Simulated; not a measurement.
# Ag2AsKO4F, r2SCAN: a self-consistent calculation at fixed positions

Program: an electronic-structure code (development build), plane waves with its own PAW datasets. The cell is a crystal's, with a point defect. It was generated, and needn't be a real material.

## Input

Lengths are in Å, energies in eV and positions fractional. Keys for the starting density, mixing and convergence are left out.

```yaml
crystal:
  lattice:
    - [-3.017317, 2.9903, 3.60893]
    - [3.034096, -3.018486, 3.646413]
    - [3.051376, 3.052545, -3.632426]
  atoms:
    - { symbol: Ag, position: [0.224916, 0.766843, 0.486448] }
    - { symbol: Ag, position: [0.772648, 0.214726, 0.491576] }
    - { symbol: As, position: [0.005972, 0.985576, 0.990049] }
    - { symbol: K, position: [0.499868, 0.48038, 0.001678] }
    - { symbol: O, position: [0.069901, 0.76067, 0.029191] }
    - { symbol: O, position: [0.300437, 0.323171, 0.311908] }
    - { symbol: O, position: [0.721507, 0.079549, 0.018444] }
    - { symbol: O, position: [0.977191, 0.97121, 0.65865] }
    - { symbol: F, position: [0.983108, 0.988457, 0.373614] }
kpoints:
  mp_grid: { grid: [4, 4, 4], shift: [0.0, 0.0, 0.0] }
magnetization:
  spin_polarized: false
scf:
  occupations: { method: fermi_dirac }
  lower_state_search: "off"
hamiltonian:
  pseudopotentials: { kind: paw }
  xc: r2scan
total_charge: -2
basis:
  ecutwfc: 500
```

## Result

- Free energy: -24671.1784 eV per cell, -2741.2420 eV per atom (its zero depends on the PAW datasets)
- Energy extrapolated to zero smearing: -24671.1528 eV per cell
- Valence electrons: 95
- k-points at the start of the run: 36
- Spin: not polarised

Electrons near each atom are the smooth valence density's integral over a sphere (radii in Å: Ag 1.40, As 1.40, K 1.40, O 0.95, F 0.96). The spheres may overlap, only waves up to 11 Å⁻¹ are summed, and the values aren't ionic charges.

| Atom | Electrons |
|---|---|
| Ag 1 | 18.21 |
| Ag 2 | 18.32 |
| As 3 | 17.37 |
| K 4 | 7.90 |
| O 5 | 6.24 |
| O 6 | 5.73 |
| O 7 | 5.75 |
| O 8 | 5.86 |
| F 9 | 7.01 |

Long-wave Fourier components of the smooth valence density, as its integral over the cell times exp(-iG·r), in electrons:

| h k l | d, Å | Re | Im |
|---|---|---|---|
| 0 1 0 | 4.673 | 25.0 | -0.15 |
| 0 1 -1 | 4.661 | 2.92 | 1.63 |
| 1 0 -1 | 4.652 | 3.17 | 2.32 |
| 1 0 0 | 4.625 | 24.0 | -1.08 |
| 0 0 1 | 4.312 | -11.3 | -7.95 |
| 1 -1 0 | 4.264 | 0.28 | -0.85 |
| 1 1 -1 | 3.628 | -17.1 | 4.37 |
| 1 -1 -1 | 3.043 | 26.1 | -2.52 |
| 1 -1 1 | 3.021 | 27.0 | -5.52 |
| 1 1 -2 | 2.779 | 40.9 | 4.71 |
| 0 2 -1 | 2.775 | 27.5 | -4.87 |
| 1 1 0 | 2.773 | 47.4 | 15.9 |
| 2 0 -1 | 2.751 | 29.5 | -12.5 |
| 0 1 1 | 2.556 | -3.05 | 4.29 |

This state isn't known to be the ground state.
